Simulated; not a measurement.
# Te6MgPd, PBE: a self-consistent calculation at fixed positions

Program: an electronic-structure code (development build), plane waves with its own PAW datasets. The cell is a known structure type with other elements put in, at an estimated volume. It was generated, and needn't be a real material.

## Input

Lengths are in Å, energies in eV and positions fractional. Keys for the starting density, mixing and convergence are left out.

```yaml
crystal:
  lattice:
    - [3.310251, 5.733515, 0.0]
    - [-3.310251, 5.733515, 0.0]
    - [0.0, -3.822343, 5.973515]
  atoms:
    - { symbol: Te, position: [0.244, 0.624, 0.775] }
    - { symbol: Te, position: [0.907, 0.244, 0.775] }
    - { symbol: Te, position: [0.624, 0.907, 0.775] }
    - { symbol: Te, position: [0.756, 0.376, 0.225] }
    - { symbol: Te, position: [0.093, 0.756, 0.225] }
    - { symbol: Te, position: [0.376, 0.093, 0.225] }
    - { symbol: Mg, position: [0.5, 0.5, 0.5] }
    - { symbol: Pd, position: [0.0, 0.0, 0.0] }
kpoints:
  mp_grid: { grid: [4, 4, 3], shift: [0.0, 0.0, 0.5] }
magnetization:
  spin_polarized: false
scf:
  occupations: { method: fermi_dirac }
  lower_state_search: "off"
hamiltonian:
  pseudopotentials: { kind: paw }
  xc: pbe
basis:
  ecutwfc: 420
```

## Result

- Free energy: -50773.9044 eV per cell, -6346.7381 eV per atom (its zero depends on the PAW datasets)
- Energy extrapolated to zero smearing: -50773.7920 eV per cell
- Valence electrons: 124
- k-points at the start of the run: 26
- Spin: not polarised

Electrons near each atom are the smooth valence density's integral over a sphere (radii in Å: Te 1.40, Mg 1.40, Pd 1.40). The spheres may overlap, only waves up to 11 Å⁻¹ are summed, and the values aren't ionic charges.

| Atom | Electrons |
|---|---|
| Te 1 | 14.10 |
| Te 2 | 14.10 |
| Te 3 | 14.10 |
| Te 4 | 14.10 |
| Te 5 | 14.10 |
| Te 6 | 14.10 |
| Mg 7 | 9.19 |
| Pd 8 | 18.15 |

Long-wave Fourier components of the smooth valence density, as its integral over the cell times exp(-iG·r), in electrons:

| h k l | d, Å | Re | Im |
|---|---|---|---|
| 0 0 1 | 5.973 | 19.9 | 0.00 |
| 1 1 -1 | 5.461 | 11.1 | 0.00 |
| 0 1 0 | 5.461 | 11.1 | 0.00 |
| 1 0 0 | 5.461 | 11.1 | 0.00 |
| 1 1 0 | 4.829 | 30.2 | 0.00 |
| 0 1 -1 | 4.829 | 30.2 | 0.00 |
| 1 0 -1 | 4.829 | 30.2 | 0.00 |
| 0 1 1 | 3.530 | 15.7 | 0.00 |
| 1 0 1 | 3.530 | 15.7 | 0.00 |
| 1 1 -2 | 3.530 | 15.7 | 0.00 |
| 1 2 -1 | 3.310 | -9.57 | 0.00 |
| 2 1 -1 | 3.310 | -9.57 | 0.00 |
| 1 -1 0 | 3.310 | -9.57 | 0.00 |
| 1 1 1 | 3.039 | 3.23 | 0.00 |

This state isn't known to be the ground state.
